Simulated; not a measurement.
# SbSe4Pt3, PBE: a self-consistent calculation at fixed positions

Program: an electronic-structure code (development build), plane waves with its own PAW datasets. The cell is a known structure type with other elements put in, at an estimated volume. It was generated, and needn't be a real material.

## Input

Lengths are in Å, energies in eV and positions fractional. Keys for the starting density, mixing and convergence are left out.

```yaml
crystal:
  lattice:
    - [-3.59945, 3.59945, 3.59945]
    - [3.59945, -3.59945, 3.59945]
    - [3.59945, 3.59945, -3.59945]
  atoms:
    - { symbol: Sb, position: [0.0, 0.0, 0.0] }
    - { symbol: Se, position: [0.3804, 0.3804, 0.3804] }
    - { symbol: Se, position: [0.6196, 0.0, 0.0] }
    - { symbol: Se, position: [0.0, 0.0, 0.6196] }
    - { symbol: Se, position: [0.0, 0.6196, 0.0] }
    - { symbol: Pt, position: [0.0, 0.5, 0.5] }
    - { symbol: Pt, position: [0.5, 0.0, 0.5] }
    - { symbol: Pt, position: [0.5, 0.5, 0.0] }
kpoints:
  mp_grid: { grid: [4, 4, 4], shift: [0.0, 0.0, 0.0] }
magnetization:
  spin_polarized: false
scf:
  occupations: { method: gaussian, width: 0.0116 }
  lower_state_search: "off"
hamiltonian:
  pseudopotentials: { kind: paw }
  xc: pbe
basis:
  ecutwfc: 420
```

## Result

- Free energy: -65923.6804 eV per cell, -8240.4600 eV per atom (its zero depends on the PAW datasets)
- Energy extrapolated to zero smearing: -65923.6798 eV per cell
- Valence electrons: 133
- k-points at the start of the run: 8
- Spin: not polarised

Electrons near each atom are the smooth valence density's integral over a sphere (radii in Å: Sb 1.40, Se 1.40, Pt 1.40). The spheres may overlap, only waves up to 11 Å⁻¹ are summed, and the values aren't ionic charges.

| Atom | Electrons |
|---|---|
| Sb 1 | 13.53 |
| Se 2 | 14.93 |
| Se 3 | 14.93 |
| Se 4 | 14.93 |
| Se 5 | 14.93 |
| Pt 6 | 16.55 |
| Pt 7 | 16.55 |
| Pt 8 | 16.55 |

Long-wave Fourier components of the smooth valence density, as its integral over the cell times exp(-iG·r), in electrons:

| h k l | d, Å | Re | Im |
|---|---|---|---|
| 0 0 1 | 5.090 | 4.34 | 0.00 |
| 0 1 0 | 5.090 | 4.34 | 0.00 |
| 0 1 -1 | 5.090 | 4.34 | 0.00 |
| 1 0 0 | 5.090 | 4.34 | 0.00 |
| 1 0 -1 | 5.090 | 4.34 | 0.00 |
| 1 -1 0 | 5.090 | 4.34 | 0.00 |
| 1 1 -1 | 3.599 | 12.7 | 0.00 |
| 1 -1 1 | 3.599 | 12.7 | 0.00 |
| 1 -1 -1 | 3.599 | 12.7 | 0.00 |
| 0 1 1 | 2.939 | -6.15 | 25.4 |
| 0 1 -2 | 2.939 | -6.15 | 25.4 |
| 0 2 -1 | 2.939 | -6.15 | -25.4 |
| 1 0 1 | 2.939 | -6.15 | 25.4 |
| 1 0 -2 | 2.939 | -6.15 | 25.4 |

This state isn't known to be the ground state.
